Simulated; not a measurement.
# Mg4La4Sn4, r2SCAN: a self-consistent calculation at fixed positions

Program: an electronic-structure code (development build), plane waves with its own PAW datasets. The cell is a known structure type with other elements put in, at an estimated volume. It was generated, and needn't be a real material.

## Input

Lengths are in Å, energies in eV and positions fractional. Keys for the starting density, mixing and convergence are left out.

```yaml
crystal:
  lattice:
    - [7.394361, 0.0, 0.0]
    - [0.0, 4.627057, 0.0]
    - [0.0, 0.0, 7.954052]
  atoms:
    - { symbol: Mg, position: [0.199, 0.25, 0.09] }
    - { symbol: Mg, position: [0.301, 0.75, 0.59] }
    - { symbol: Mg, position: [0.699, 0.25, 0.41] }
    - { symbol: Mg, position: [0.801, 0.75, 0.91] }
    - { symbol: La, position: [0.0, 0.25, 0.7] }
    - { symbol: La, position: [0.5, 0.75, 0.2] }
    - { symbol: La, position: [0.5, 0.25, 0.8] }
    - { symbol: La, position: [0.0, 0.75, 0.3] }
    - { symbol: Sn, position: [0.301, 0.25, 0.41] }
    - { symbol: Sn, position: [0.199, 0.75, 0.91] }
    - { symbol: Sn, position: [0.801, 0.25, 0.09] }
    - { symbol: Sn, position: [0.699, 0.75, 0.59] }
kpoints:
  mp_grid: { grid: [3, 4, 3], shift: [0.0, 0.5, 0.0] }
magnetization:
  spin_polarized: false
scf:
  occupations: { method: fermi_dirac }
  lower_state_search: "off"
hamiltonian:
  pseudopotentials: { kind: paw }
  xc: r2scan
basis:
  ecutwfc: 500
```

## Result

- Free energy: -56923.8321 eV per cell, -4743.6527 eV per atom (its zero depends on the PAW datasets)
- Energy extrapolated to zero smearing: -56923.6946 eV per cell
- Valence electrons: 140
- k-points at the start of the run: 8
- Spin: not polarised

Electrons near each atom are the smooth valence density's integral over a sphere (radii in Å: Mg 1.40, La 1.40, Sn 1.40). The spheres may overlap, only waves up to 11 Å⁻¹ are summed, and the values aren't ionic charges.

| Atom | Electrons |
|---|---|
| Mg 1 | 9.24 |
| Mg 2 | 9.24 |
| Mg 3 | 9.24 |
| Mg 4 | 9.24 |
| La 5 | 8.33 |
| La 6 | 8.33 |
| La 7 | 8.33 |
| La 8 | 8.33 |
| Sn 9 | 12.61 |
| Sn 10 | 12.61 |
| Sn 11 | 12.61 |
| Sn 12 | 12.61 |

Long-wave Fourier components of the smooth valence density, as its integral over the cell times exp(-iG·r), in electrons:

| h k l | d, Å | Re | Im |
|---|---|---|---|
| 1 0 1 | 5.416 | 12.0 | 0.00 |
| 1 0 -1 | 5.416 | 12.0 | 0.00 |
| 0 1 1 | 4.000 | -16.2 | 0.00 |
| 0 1 -1 | 4.000 | 16.2 | 0.00 |
| 0 0 2 | 3.977 | 11.5 | 0.00 |
| 2 0 0 | 3.697 | -34.2 | 0.00 |
| 1 1 1 | 3.518 | 5.58 | 0.00 |
| 1 1 -1 | 3.518 | 5.58 | 0.00 |
| 1 -1 1 | 3.518 | -5.58 | 0.00 |
| 1 -1 -1 | 3.518 | -5.58 | 0.00 |
| 1 0 2 | 3.503 | 5.95 | 0.00 |
| 1 0 -2 | 3.503 | -5.95 | 0.00 |
| 2 0 1 | 3.353 | 2.06 | 0.00 |
| 2 0 -1 | 3.353 | -2.06 | 0.00 |

This state isn't known to be the ground state.
